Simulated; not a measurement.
# Ge8Li8, PBE: a self-consistent calculation at fixed positions

Program: an electronic-structure code (development build), plane waves with its own PAW datasets. The cell matches entry 4030886 of the Crystallography Open Database, at 1.000 times its volume per atom.

## Input

Lengths are in Å, energies in eV and positions fractional. Keys for the starting density, mixing and convergence are left out.

```yaml
crystal:
  lattice:
    - [0.0, 0.0, 5.784302]
    - [4.882255, -4.882255, 2.892151]
    - [4.882255, 4.882255, -2.892151]
  atoms:
    - { symbol: Ge, position: [0.5556, 0.1592, 0.0556] }
    - { symbol: Ge, position: [0.2148, 0.4444, 0.1592] }
    - { symbol: Ge, position: [0.1592, 0.3408, 0.4444] }
    - { symbol: Ge, position: [0.0, 0.0556, 0.3408] }
    - { symbol: Ge, position: [0.4444, 0.8408, 0.9444] }
    - { symbol: Ge, position: [0.7852, 0.5556, 0.8408] }
    - { symbol: Ge, position: [0.8408, 0.6592, 0.5556] }
    - { symbol: Ge, position: [1.0, 0.9444, 0.6592] }
    - { symbol: Li, position: [0.957, 0.195, 0.957] }
    - { symbol: Li, position: [0.652, 0.543, 0.195] }
    - { symbol: Li, position: [0.695, 0.305, 0.543] }
    - { symbol: Li, position: [0.5, 0.957, 0.305] }
    - { symbol: Li, position: [0.043, 0.805, 0.043] }
    - { symbol: Li, position: [0.348, 0.457, 0.805] }
    - { symbol: Li, position: [0.305, 0.695, 0.457] }
    - { symbol: Li, position: [0.5, 0.043, 0.695] }
kpoints:
  mp_grid: { grid: [4, 3, 3], shift: [0.0, 0.0, 0.0] }
magnetization:
  spin_polarized: false
scf:
  occupations: { method: fermi_dirac }
  lower_state_search: "off"
hamiltonian:
  pseudopotentials: { kind: paw }
  xc: pbe
basis:
  ecutwfc: 420
```

## Result

- Free energy: -36001.9256 eV per cell, -2250.1204 eV per atom (its zero depends on the PAW datasets)
- Energy extrapolated to zero smearing: -36001.8861 eV per cell
- Valence electrons: 136
- k-points at the start of the run: 19
- Spin: not polarised

Electrons near each atom are the smooth valence density's integral over a sphere (radii in Å: Ge 1.40, Li 1.40). The spheres may overlap, only waves up to 11 Å⁻¹ are summed, and the values aren't ionic charges.

| Atom | Electrons |
|---|---|
| Ge 1 | 12.99 |
| Ge 2 | 12.99 |
| Ge 3 | 12.99 |
| Ge 4 | 12.99 |
| Ge 5 | 12.99 |
| Ge 6 | 12.99 |
| Ge 7 | 12.99 |
| Ge 8 | 12.99 |
| Li 9 | 2.71 |
| Li 10 | 2.71 |
| Li 11 | 2.71 |
| Li 12 | 2.71 |
| Li 13 | 2.71 |
| Li 14 | 2.71 |
| Li 15 | 2.71 |
| Li 16 | 2.71 |

Long-wave Fourier components of the smooth valence density, as its integral over the cell times exp(-iG·r), in electrons:

| h k l | d, Å | Re | Im |
|---|---|---|---|
| 1 0 0 | 4.977 | 15.1 | 0.00 |
| 1 0 -1 | 4.977 | -15.1 | 0.00 |
| 1 1 0 | 4.977 | -15.1 | 0.00 |
| 1 1 -1 | 4.977 | -15.1 | 0.00 |
| 0 1 1 | 4.882 | -22.6 | 0.00 |
| 0 1 -1 | 4.882 | 22.6 | 0.00 |
| 1 0 1 | 3.485 | -51.6 | 0.00 |
| 1 0 -2 | 3.485 | -10.8 | 0.00 |
| 1 1 1 | 3.485 | 10.8 | 0.00 |
| 1 1 -2 | 3.485 | -51.6 | 0.00 |
| 1 2 0 | 3.485 | 51.6 | 0.00 |
| 1 2 -1 | 3.485 | 10.8 | 0.00 |
| 1 -1 0 | 3.485 | 10.8 | 0.00 |
| 1 -1 -1 | 3.485 | -51.6 | 0.00 |

This state isn't known to be the ground state.
